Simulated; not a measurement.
# Ir4Er2, a composed functional: a self-consistent calculation at fixed positions

Program: an electronic-structure code (development build), plane waves with its own PAW datasets. The cell is a known structure type with other elements put in, at an estimated volume. It was generated, and needn't be a real material.

## Input

Lengths are in Å, energies in eV and positions fractional. Keys for the starting density, mixing and convergence are left out.

```yaml
crystal:
  lattice:
    - [0.0, 3.73347, 3.73347]
    - [3.73347, 0.0, 3.73347]
    - [3.73347, 3.73347, 0.0]
  atoms:
    - { symbol: Ir, position: [0.625, 0.625, 0.625], spin: 1.0 }
    - { symbol: Ir, position: [0.125, 0.625, 0.625], spin: 1.0 }
    - { symbol: Ir, position: [0.625, 0.625, 0.125], spin: 1.0 }
    - { symbol: Ir, position: [0.625, 0.125, 0.625], spin: 1.0 }
    - { symbol: Er, position: [0.0, 0.0, 0.0], spin: 3.0 }
    - { symbol: Er, position: [0.25, 0.25, 0.25], spin: 3.0 }
kpoints:
  mp_grid: { grid: [3, 3, 3], shift: [0, 0, 0] }
magnetization:
  spin_polarized: true
scf:
  occupations: { method: fermi_dirac }
hamiltonian:
  pseudopotentials: { kind: paw }
  xc: { exchange: pbe, correlation: pbe, exx: { coeff: 0.178 } }
basis:
  ecutwfc: 420
```

## Result

The hybrid ran on the mesh above. Its free energy and density were then corrected to a 4×4×4 mesh, by adding the change that a PBE run showed between the two meshes.

- Free energy: -71914.2958 eV per cell, -11985.7160 eV per atom (its zero depends on the PAW datasets)
- Valence electrons: 112
- Spin: collinear
- Total spin moment of the cell: about 5.8 μB

Electrons near each atom are the smooth valence density's integral over a sphere (radii in Å: Ir 1.40, Er 1.40). The spheres may overlap, only waves up to 11 Å⁻¹ are summed, and the values aren't ionic charges. The spin moments are the program's own, from other spheres that don't overlap.

| Atom | Electrons | Spin moment, μB |
|---|---|---|
| Ir 1 | 16.25 | -0.04 |
| Ir 2 | 16.25 | -0.04 |
| Ir 3 | 16.25 | -0.04 |
| Ir 4 | 16.25 | -0.04 |
| Er 5 | 19.91 | 3.01 |
| Er 6 | 19.91 | 3.01 |

Long-wave Fourier components of the smooth valence density, as its integral over the cell times exp(-iG·r), in electrons:

| h k l | d, Å | Re | Im |
|---|---|---|---|
| 0 0 1 | 4.311 | -0.99 | 0.99 |
| 0 1 0 | 4.311 | -0.99 | 0.99 |
| 1 0 0 | 4.311 | -0.99 | 0.99 |
| 1 1 1 | 4.311 | -0.99 | -0.99 |
| 0 1 -1 | 2.640 | 26.0 | 0.00 |
| 1 0 -1 | 2.640 | 26.0 | 0.00 |
| 1 1 2 | 2.640 | 26.0 | 0.00 |
| 1 2 1 | 2.640 | 26.0 | 0.00 |
| 1 -1 0 | 2.640 | 26.0 | 0.00 |
| 2 1 1 | 2.640 | 26.0 | 0.00 |
| 0 1 2 | 2.251 | 21.3 | 21.3 |
| 0 2 1 | 2.251 | 21.3 | 21.3 |
| 1 0 2 | 2.251 | 21.3 | 21.3 |
| 1 1 -1 | 2.251 | 21.3 | -21.3 |

This state isn't known to be the ground state. An open f shell has many self-consistent states, and a run often ends in a higher one.
